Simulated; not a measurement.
# Sm2Cl4, r2SCAN: a self-consistent calculation at fixed positions

Program: an electronic-structure code (development build), plane waves with its own PAW datasets. The cell is a known structure type with other elements put in, at an estimated volume. It was generated, and needn't be a real material.

## Input

Lengths are in Å, energies in eV and positions fractional. Keys for the starting density, mixing and convergence are left out.

```yaml
crystal:
  lattice:
    - [3.50123465, 3.50123465, 0.0]
    - [-3.50123465, 3.50123465, 0.0]
    - [0.0, 0.0, 7.0024693]
  atoms:
    - { symbol: Sm, position: [0.0, 0.0, 0.0], spin: 6.0 }
    - { symbol: Sm, position: [0.5, 0.5, 0.5], spin: 6.0 }
    - { symbol: Cl, position: [0.5, 0.0, 0.25] }
    - { symbol: Cl, position: [0.0, 0.5, 0.75] }
    - { symbol: Cl, position: [0.5, 0.0, 0.75] }
    - { symbol: Cl, position: [0.0, 0.5, 0.25] }
kpoints:
  mp_grid: { grid: [4, 4, 3], shift: [0.5, 0.5, 0.0] }
magnetization:
  spin_polarized: true
scf:
  occupations: { method: fermi_dirac }
hamiltonian:
  pseudopotentials: { kind: paw }
  xc: r2scan
basis:
  ecutwfc: 500
```

## Result

- Free energy: -20866.8844 eV per cell, -3477.8141 eV per atom (its zero depends on the PAW datasets)
- Energy extrapolated to zero smearing: -20866.8704 eV per cell
- Valence electrons: 60
- k-points at the start of the run: 6
- Spin: collinear
- Total spin moment of the cell: about 12.0 μB

Electrons near each atom are the smooth valence density's integral over a sphere (radii in Å: Sm 1.40, Cl 1.28). The spheres may overlap, only waves up to 11 Å⁻¹ are summed, and the values aren't ionic charges. The spin moments are the program's own, from other spheres that don't overlap.

| Atom | Electrons | Spin moment, μB |
|---|---|---|
| Sm 1 | 13.71 | 5.89 |
| Sm 2 | 13.71 | 5.89 |
| Cl 3 | 6.27 | -0.02 |
| Cl 4 | 6.27 | -0.02 |
| Cl 5 | 6.27 | -0.02 |
| Cl 6 | 6.27 | -0.02 |

Long-wave Fourier components of the smooth valence density, as the integral over the cell of the density times exp(-iG·r), in electrons:

| h k l | d, Å | Re | Im |
|---|---|---|---|
| 1 0 1 | 4.043 | 22.1 | 0.00 |
| 1 0 -1 | 4.043 | 22.1 | 0.00 |
| 0 1 1 | 4.043 | 22.1 | 0.00 |
| 0 1 -1 | 4.043 | 22.1 | 0.00 |
| 1 -1 0 | 3.501 | 2.90 | 0.00 |
| 0 0 2 | 3.501 | 2.90 | 0.00 |
| 1 1 0 | 3.501 | 2.90 | 0.00 |
| 1 -1 2 | 2.476 | 24.6 | 0.00 |
| 1 -1 -2 | 2.476 | 24.6 | 0.00 |
| 2 0 0 | 2.476 | 24.6 | 0.00 |
| 0 2 0 | 2.476 | 24.6 | 0.00 |
| 1 1 2 | 2.476 | 24.6 | 0.00 |
| 1 1 -2 | 2.476 | 24.6 | 0.00 |
| 2 -1 1 | 2.111 | 11.6 | 0.00 |

This state isn't known to be the ground state. An open f shell has many self-consistent states, and a run often ends in a higher one.
